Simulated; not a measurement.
# O6Tb2H6, PBE: a self-consistent calculation at fixed positions

Program: an electronic-structure code (development build), plane waves with its own PAW datasets. The cell matches entry 2106244 of the Crystallography Open Database, at 1.015 times its volume per atom.

## Input

Lengths are in Å, energies in eV and positions fractional. Keys for the starting density, mixing and convergence are left out.

```yaml
crystal:
  lattice:
    - [6.339064, 0.0, 0.0]
    - [-3.169532, 5.489792, 0.0]
    - [0.0, 0.0, 3.617728]
  atoms:
    - { symbol: O, position: [0.3946, 0.3117, 0.25] }
    - { symbol: O, position: [0.0829, 0.3946, 0.75] }
    - { symbol: O, position: [0.6883, 0.0829, 0.25] }
    - { symbol: O, position: [0.6054, 0.6883, 0.75] }
    - { symbol: O, position: [0.9171, 0.6054, 0.25] }
    - { symbol: O, position: [0.3117, 0.9171, 0.75] }
    - { symbol: Tb, position: [0.3333, 0.6667, 0.25] }
    - { symbol: Tb, position: [0.6666, 0.3333, 0.75] }
    - { symbol: H, position: [0.2754, 0.1426, 0.25] }
    - { symbol: H, position: [0.1328, 0.2754, 0.75] }
    - { symbol: H, position: [0.8574, 0.1328, 0.25] }
    - { symbol: H, position: [0.7246, 0.8574, 0.75] }
    - { symbol: H, position: [0.8672, 0.7246, 0.25] }
    - { symbol: H, position: [0.1426, 0.8672, 0.75] }
kpoints:
  mp_grid: { grid: [4, 4, 5], shift: [0.0, 0.0, 0.0] }
magnetization:
  spin_polarized: false
scf:
  occupations: { method: fermi_dirac }
  lower_state_search: "off"
hamiltonian:
  pseudopotentials: { kind: paw }
  xc: pbe
basis:
  ecutwfc: 420
```

## Result

- Free energy: -23387.0053 eV per cell, -1670.5004 eV per atom (its zero depends on the PAW datasets)
- Energy extrapolated to zero smearing: -23386.1986 eV per cell
- Valence electrons: 80
- k-points at the start of the run: 30
- Spin: not polarised

Electrons near each atom are the smooth valence density's integral over a sphere (radii in Å: O 0.95, Tb 1.40, H 0.66). The spheres may overlap, only waves up to 11 Å⁻¹ are summed, and the values aren't ionic charges.

| Atom | Electrons |
|---|---|
| O 1 | 5.86 |
| O 2 | 5.86 |
| O 3 | 5.86 |
| O 4 | 5.86 |
| O 5 | 5.86 |
| O 6 | 5.86 |
| Tb 7 | 16.73 |
| Tb 8 | 16.73 |
| H 9 | 1.10 |
| H 10 | 1.10 |
| H 11 | 1.10 |
| H 12 | 1.10 |
| H 13 | 1.10 |
| H 14 | 1.10 |

Long-wave Fourier components of the smooth valence density, as its integral over the cell times exp(-iG·r), in electrons:

| h k l | d, Å | Re | Im |
|---|---|---|---|
| 0 1 0 | 5.490 | -17.5 | 0.00 |
| 1 0 0 | 5.490 | -17.5 | 0.00 |
| 1 -1 0 | 5.490 | -17.5 | 0.00 |
| 1 1 0 | 3.170 | 12.7 | 0.01 |
| 1 -2 0 | 3.170 | 12.7 | 0.01 |
| 2 -1 0 | 3.170 | 12.7 | 0.02 |
| 0 1 1 | 3.021 | 12.2 | 0.00 |
| 0 1 -1 | 3.021 | -12.2 | 0.00 |
| 1 0 1 | 3.021 | -12.2 | -0.01 |
| 1 0 -1 | 3.021 | 12.2 | 0.01 |
| 1 -1 1 | 3.021 | 12.2 | 0.01 |
| 1 -1 -1 | 3.021 | -12.2 | -0.01 |
| 0 2 0 | 2.745 | -11.9 | 0.00 |
| 2 0 0 | 2.745 | -11.9 | -0.01 |

This state isn't known to be the ground state.
